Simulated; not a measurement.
# Cs2SbAgCl6, PBE: a self-consistent calculation at fixed positions

Program: an electronic-structure code (development build), plane waves with its own PAW datasets. The cell is a slab in vacuum. It was generated, and needn't be a real material.

## Input

Lengths are in Å, energies in eV and positions fractional. Keys for the starting density, mixing and convergence are left out.

```yaml
crystal:
  lattice:
    - [7.751792, 0.0, 0.0]
    - [3.829258, 6.454493, 0.0]
    - [0.0, 0.0, 19.04986822]
  atoms:
    - { symbol: Cs, position: [0.29869, 0.290092, 0.37709724] }
    - { symbol: Cs, position: [0.973602, 0.951891, 0.54042357] }
    - { symbol: Sb, position: [0.305353, 0.283343, 0.62329456] }
    - { symbol: Ag, position: [0.642762, 0.615868, 0.45880615] }
    - { symbol: Cl, position: [0.798521, 0.287789, 0.37945217] }
    - { symbol: Cl, position: [0.289648, 0.799353, 0.37670545] }
    - { symbol: Cl, position: [0.469076, 0.953248, 0.54211719] }
    - { symbol: Cl, position: [0.974329, 0.453162, 0.54149165] }
    - { symbol: Cl, position: [0.467641, 0.44725, 0.5473012] }
    - { symbol: Cl, position: [0.796063, 0.790589, 0.37896971] }
kpoints:
  mp_grid: { grid: [3, 3, 1], shift: [0.5, 0.5, 0.0] }
magnetization:
  spin_polarized: false
scf:
  occupations: { method: fermi_dirac }
hamiltonian:
  pseudopotentials: { kind: paw }
  xc: pbe
basis:
  ecutwfc: 420
efield:
  axis: 3
  dipole_correction: true
```

## Result

- Free energy: -31902.6742 eV per cell, -3190.2674 eV per atom (its zero depends on the PAW datasets)
- Energy extrapolated to zero smearing: -31902.5812 eV per cell
- Valence electrons: 94
- k-points at the start of the run: 5
- Spin: not polarised

Electrons near each atom are the smooth valence density's integral over a sphere (radii in Å: Cs 1.40, Sb 1.40, Ag 1.40, Cl 1.28). The spheres may overlap, only waves up to 11 Å⁻¹ are summed, and the values aren't ionic charges.

| Atom | Electrons |
|---|---|
| Cs 1 | 6.67 |
| Cs 2 | 6.67 |
| Sb 3 | 12.81 |
| Ag 4 | 17.81 |
| Cl 5 | 6.10 |
| Cl 6 | 6.08 |
| Cl 7 | 6.13 |
| Cl 8 | 6.12 |
| Cl 9 | 6.13 |
| Cl 10 | 6.10 |

Long-wave Fourier components of the smooth valence density, as its integral over the cell times exp(-iG·r), in electrons:

| h k l | d, Å | Re | Im |
|---|---|---|---|
| 0 0 1 | 19.050 | -78.2 | -7.35 |
| 0 0 2 | 9.525 | 40.8 | 8.79 |
| 1 0 0 | 6.667 | -14.3 | 0.35 |
| 1 1 0 | 6.624 | -12.0 | -9.42 |
| 0 1 0 | 6.455 | -14.5 | -1.75 |
| 0 0 3 | 6.350 | -3.81 | -3.43 |
| 1 0 1 | 6.293 | 24.0 | -4.18 |
| 1 0 -1 | 6.293 | 1.06 | -3.18 |
| 1 1 1 | 6.257 | -0.48 | 3.93 |
| 1 1 -1 | 6.257 | 17.7 | 17.7 |
| 0 1 1 | 6.113 | 24.5 | -0.59 |
| 0 1 -1 | 6.113 | 1.90 | -2.63 |
| 1 0 2 | 5.462 | -25.8 | 10.4 |
| 1 0 -2 | 5.462 | 9.55 | 11.5 |

This state isn't known to be the ground state.
